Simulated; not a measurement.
# ErMoNi4, r2SCAN +U: a self-consistent calculation at fixed positions

Program: an electronic-structure code (development build), plane waves with its own PAW datasets. The cell is a known structure type with other elements put in, at an estimated volume. It was generated, and needn't be a real material.

## Input

Lengths are in Å, energies in eV and positions fractional. Keys for the starting density, mixing and convergence are left out.

```yaml
crystal:
  lattice:
    - [0.0, 3.37301595, 3.37301595]
    - [3.37301595, 0.0, 3.37301595]
    - [3.37301595, 3.37301595, 0.0]
  atoms:
    - { symbol: Er, position: [0.75, 0.75, 0.75], spin: 3.0 }
    - { symbol: Mo, position: [0.0, 0.0, 0.0], spin: 2.0 }
    - { symbol: Ni, position: [0.37437, 0.37437, 0.37437], spin: 2.0 }
    - { symbol: Ni, position: [0.87689, 0.37437, 0.37437], spin: 2.0 }
    - { symbol: Ni, position: [0.37437, 0.37437, 0.87689], spin: 2.0 }
    - { symbol: Ni, position: [0.37437, 0.87689, 0.37437], spin: 2.0 }
kpoints:
  mp_grid: { grid: [5, 5, 5], shift: [0.0, 0.0, 0.0] }
magnetization:
  spin_polarized: true
  magnetic_field: -16.81
scf:
  occupations: { method: fermi_dirac }
hamiltonian:
  pseudopotentials: { kind: paw }
  xc: r2scan
  hubbard:
    projectors: all-electron-ortho-atomic
    sites:
      - { species: Er, l: f, u: 7.97, j: 0.94 }
      - { species: Mo, l: d, u: 2.25, j: 0.49 }
      - { species: Ni, l: d, u: 2.07, j: 0.51 }
basis:
  ecutwfc: 500
```

## Result

- Free energy: -40445.1619 eV per cell, -6740.8603 eV per atom (its zero depends on the PAW datasets)
- Energy extrapolated to zero smearing: -40445.0922 eV per cell
- Valence electrons: 108
- k-points at the start of the run: 63 (the crystal's symmetry wasn't imposed)
- Spin: collinear
- Total spin moment of the cell: about -7.9 μB

Electrons near each atom are the smooth valence density's integral over a sphere (radii in Å: Er 1.40, Mo 1.40, Ni 1.38). The spheres may overlap, only waves up to 11 Å⁻¹ are summed, and the values aren't ionic charges. The spin moments are the program's own, from other spheres that don't overlap.

| Atom | Electrons | Spin moment, μB |
|---|---|---|
| Er 1 | 20.24 | -3.06 |
| Mo 2 | 12.68 | -2.28 |
| Ni 3 | 18.07 | -0.57 |
| Ni 4 | 18.07 | -0.57 |
| Ni 5 | 18.07 | -0.57 |
| Ni 6 | 18.07 | -0.57 |

Long-wave Fourier components of the smooth valence density, as its integral over the cell times exp(-iG·r), in electrons:

| h k l | d, Å | Re | Im |
|---|---|---|---|
| 0 0 1 | 3.895 | -11.5 | -5.00 |
| 0 1 0 | 3.895 | -11.5 | -5.00 |
| 1 0 0 | 3.895 | -11.5 | -5.00 |
| 1 1 1 | 3.895 | -11.5 | 5.00 |
| 0 1 1 | 3.373 | -7.28 | 0.00 |
| 1 0 1 | 3.373 | -7.28 | 0.00 |
| 1 1 0 | 3.373 | -7.28 | 0.00 |
| 0 1 -1 | 2.385 | 17.8 | 0.00 |
| 1 0 -1 | 2.385 | 17.8 | 0.00 |
| 1 1 2 | 2.385 | 17.8 | 0.00 |
| 1 2 1 | 2.385 | 17.8 | 0.00 |
| 1 -1 0 | 2.385 | 17.8 | 0.00 |
| 2 1 1 | 2.385 | 17.8 | 0.00 |
| 0 1 2 | 2.034 | 19.6 | -25.2 |

This state isn't known to be the ground state. An open f shell has many self-consistent states, and a run often ends in a higher one.
